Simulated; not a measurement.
# CsFOH, PBE: a self-consistent calculation at fixed positions

Program: an electronic-structure code (development build), plane waves with its own PAW datasets. The system is an isolated atom, molecule or cluster in a periodic box.

## Input

Lengths are in Å, energies in eV and positions fractional. Keys for the starting density, mixing and convergence are left out.

```yaml
crystal:
  lattice:
    - [12.676429, 0.0, 0.0]
    - [0.0, 12.676429, 0.0]
    - [0.0, 0.0, 12.676429]
  atoms:
    - { symbol: Cs, position: [0.5, 0.5, 0.5] }
    - { symbol: F, position: [0.679780083, 0.5, 0.62471893] }
    - { symbol: O, position: [0.305988755, 0.5, 0.634591522] }
    - { symbol: H, position: [0.318983399, 0.5, 0.71006604] }
kpoints:
  mp_grid: { grid: [1, 1, 1], shift: [0.0, 0.0, 0.0] }
magnetization:
  spin_polarized: false
scf:
  occupations: { method: fermi_dirac, width: 0.0285 }
  lower_state_search: "off"
hamiltonian:
  pseudopotentials: { kind: paw }
  xc: pbe
total_charge: -1
basis:
  ecutwfc: 420
```

## Result

- Free energy: -7064.5814 eV per cell, -1766.1454 eV per atom (its zero depends on the PAW datasets)
- Energy extrapolated to zero smearing: -7064.5814 eV per cell
- Valence electrons: 24
- k-points at the start of the run: 1
- Spin: not polarised

Electrons near each atom are the smooth valence density's integral over a sphere (radii in Å: Cs 1.40, F 0.96, O 0.95, H 0.66). The spheres may overlap, only waves up to 11 Å⁻¹ are summed, and the values aren't ionic charges.

| Atom | Electrons |
|---|---|
| Cs 1 | 6.68 |
| F 2 | 6.62 |
| O 3 | 5.71 |
| H 4 | 1.06 |

Long-wave Fourier components of the smooth valence density, as its integral over the cell times exp(-iG·r), in electrons:

| h k l | d, Å | Re | Im |
|---|---|---|---|
| 0 0 1 | 12.676 | -18.0 | 11.2 |
| 0 1 0 | 12.676 | -23.1 | 0.00 |
| 1 0 0 | 12.676 | -13.8 | -0.18 |
| 0 1 1 | 8.964 | 17.3 | -10.9 |
| 0 1 -1 | 8.964 | 17.3 | 10.9 |
| 1 0 1 | 8.964 | 11.8 | -4.70 |
| 1 0 -1 | 8.964 | 10.7 | 3.72 |
| 1 1 0 | 8.964 | 13.2 | 0.12 |
| 1 -1 0 | 8.964 | 13.2 | 0.12 |
| 1 1 1 | 7.319 | -11.3 | 4.62 |
| 1 1 -1 | 7.319 | -10.3 | -3.59 |
| 1 -1 1 | 7.319 | -11.3 | 4.62 |
| 1 -1 -1 | 7.319 | -10.3 | -3.59 |
| 0 0 2 | 6.338 | 5.24 | -13.7 |

This state isn't known to be the ground state.
